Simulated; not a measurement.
# SrN2C, r2SCAN: a self-consistent calculation at fixed positions

Program: an electronic-structure code (development build), plane waves with its own PAW datasets. The cell is strained, with displaced atoms. It was generated, and needn't be a real material.

## Input

Lengths are in Å, energies in eV and positions fractional. Keys for the starting density, mixing and convergence are left out.

```yaml
crystal:
  lattice:
    - [1.996366, 3.416684, 0.007677]
    - [-1.960538, 3.395998, 0.002484]
    - [-1.965933, 1.132497, 4.93024]
  atoms:
    - { symbol: Sr, position: [0.482318, 0.002188, 0.478445] }
    - { symbol: "N", position: [0.081596, 0.803225, 0.255137] }
    - { symbol: "N", position: [0.916002, 0.187303, 0.726896] }
    - { symbol: C, position: [0.995509, 0.994917, 0.006811] }
kpoints:
  mp_grid: { grid: [5, 6, 4], shift: [0.0, 0.0, 0.0] }
magnetization:
  spin_polarized: false
scf:
  occupations: { method: tetrahedron }
  lower_state_search: "off"
hamiltonian:
  pseudopotentials: { kind: paw }
  xc: r2scan
basis:
  ecutwfc: 500
```

## Result

- Free energy: -4579.5577 eV per cell, -1144.8894 eV per atom (its zero depends on the PAW datasets)
- Valence electrons: 24
- k-points at the start of the run: 62
- Spin: not polarised

Electrons near each atom are the smooth valence density's integral over a sphere (radii in Å: Sr 1.40, N 1.02, C 1.06). The spheres may overlap, only waves up to 11 Å⁻¹ are summed, and the values aren't ionic charges.

| Atom | Electrons |
|---|---|
| Sr 1 | 8.11 |
| N 2 | 5.37 |
| N 3 | 5.06 |
| C 4 | 4.79 |

Long-wave Fourier components of the smooth valence density, as the integral over the cell of the density times exp(-iG·r), in electrons:

| h k l | d, Å | Re | Im |
|---|---|---|---|
| 0 0 1 | 4.931 | -4.84 | -1.05 |
| 1 0 0 | 3.351 | 3.73 | -0.49 |
| 0 1 1 | 3.319 | 3.94 | -0.10 |
| 1 1 0 | 3.317 | 2.98 | -0.12 |
| 1 0 -1 | 3.113 | 10.1 | -0.10 |
| 1 1 1 | 3.097 | 10.9 | 1.51 |
| 0 1 0 | 3.095 | 9.55 | 0.11 |
| 1 0 1 | 2.522 | 1.91 | 0.62 |
| 0 1 2 | 2.504 | 2.22 | 0.39 |
| 1 1 -1 | 2.502 | 1.22 | 0.14 |
| 0 0 2 | 2.466 | -0.60 | 0.17 |
| 1 0 -2 | 2.238 | -6.36 | 1.22 |
| 1 1 2 | 2.237 | -5.80 | -1.86 |
| 0 1 -1 | 2.235 | -6.46 | 0.77 |

This state isn't known to be the ground state.
